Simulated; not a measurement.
# TiPbO3, PBE +U: a self-consistent calculation at fixed positions

Program: an electronic-structure code (development build), plane waves with its own PAW datasets. The cell is strained, with displaced atoms. It was generated, and needn't be a real material.

## Input

Lengths are in Å, energies in eV and positions fractional. Keys for the starting density, mixing and convergence are left out.

```yaml
crystal:
  lattice:
    - [3.734617, 0.078984, -0.052565]
    - [0.078984, 3.986005, -0.025435]
    - [-0.055944, -0.027069, 4.258645]
  atoms:
    - { symbol: Ti, position: [0.99483, 0.002868, 0.034234] }
    - { symbol: Pb, position: [0.506005, 0.500878, 0.505808] }
    - { symbol: O, position: [0.999219, 0.005402, 0.607152] }
    - { symbol: O, position: [0.500326, 0.002903, 0.115937] }
    - { symbol: O, position: [0.994474, 0.497507, 0.108559] }
kpoints:
  mp_grid: { grid: [5, 5, 4], shift: [0.0, 0.0, 0.5] }
magnetization:
  spin_polarized: false
scf:
  occupations: { method: fermi_dirac }
hamiltonian:
  pseudopotentials: { kind: paw }
  xc: pbe
  hubbard:
    projectors: all-electron-ortho-atomic
    sites: [{ species: Ti, l: d, u_eff: 4.44 }]
basis:
  ecutwfc: 420
```

## Result

- Free energy: -16108.5199 eV per cell, -3221.7040 eV per atom (its zero depends on the PAW datasets)
- Energy extrapolated to zero smearing: -16108.5199 eV per cell
- Valence electrons: 44
- k-points at the start of the run: 50
- Spin: not polarised

Electrons near each atom are the smooth valence density's integral over a sphere (radii in Å: Ti 1.40, Pb 1.40, O 0.95). The spheres may overlap, only waves up to 11 Å⁻¹ are summed, and the values aren't ionic charges.

| Atom | Electrons |
|---|---|
| Ti 1 | 11.93 |
| Pb 2 | 11.84 |
| O 3 | 5.69 |
| O 4 | 5.78 |
| O 5 | 5.71 |

Eigenvalues of the Hubbard occupation matrices (for one spin):

- Ti 1 3d: 0.15 0.17 0.19 0.28 0.29

Long-wave Fourier components of the smooth valence density, as the integral over the cell of the density times exp(-iG·r), in electrons:

| h k l | d, Å | Re | Im |
|---|---|---|---|
| 0 0 1 | 4.257 | 2.75 | -5.02 |
| 0 1 0 | 3.983 | 4.27 | -0.46 |
| 1 0 0 | 3.731 | 4.25 | 0.82 |
| 0 1 -1 | 2.926 | 10.5 | -1.03 |
| 0 1 1 | 2.892 | 10.3 | 0.69 |
| 1 0 -1 | 2.844 | 10.3 | -1.11 |
| 1 1 0 | 2.780 | 9.22 | -0.46 |
| 1 0 1 | 2.769 | 10.3 | 1.21 |
| 1 -1 0 | 2.670 | 8.83 | 0.14 |
| 1 1 -1 | 2.358 | -8.57 | -5.86 |
| 1 1 1 | 2.298 | -8.21 | 6.30 |
| 1 -1 -1 | 2.273 | -8.01 | -5.69 |
| 1 -1 1 | 2.250 | -8.09 | 6.09 |
| 0 0 2 | 2.129 | 11.2 | -12.3 |

This state isn't known to be the ground state.
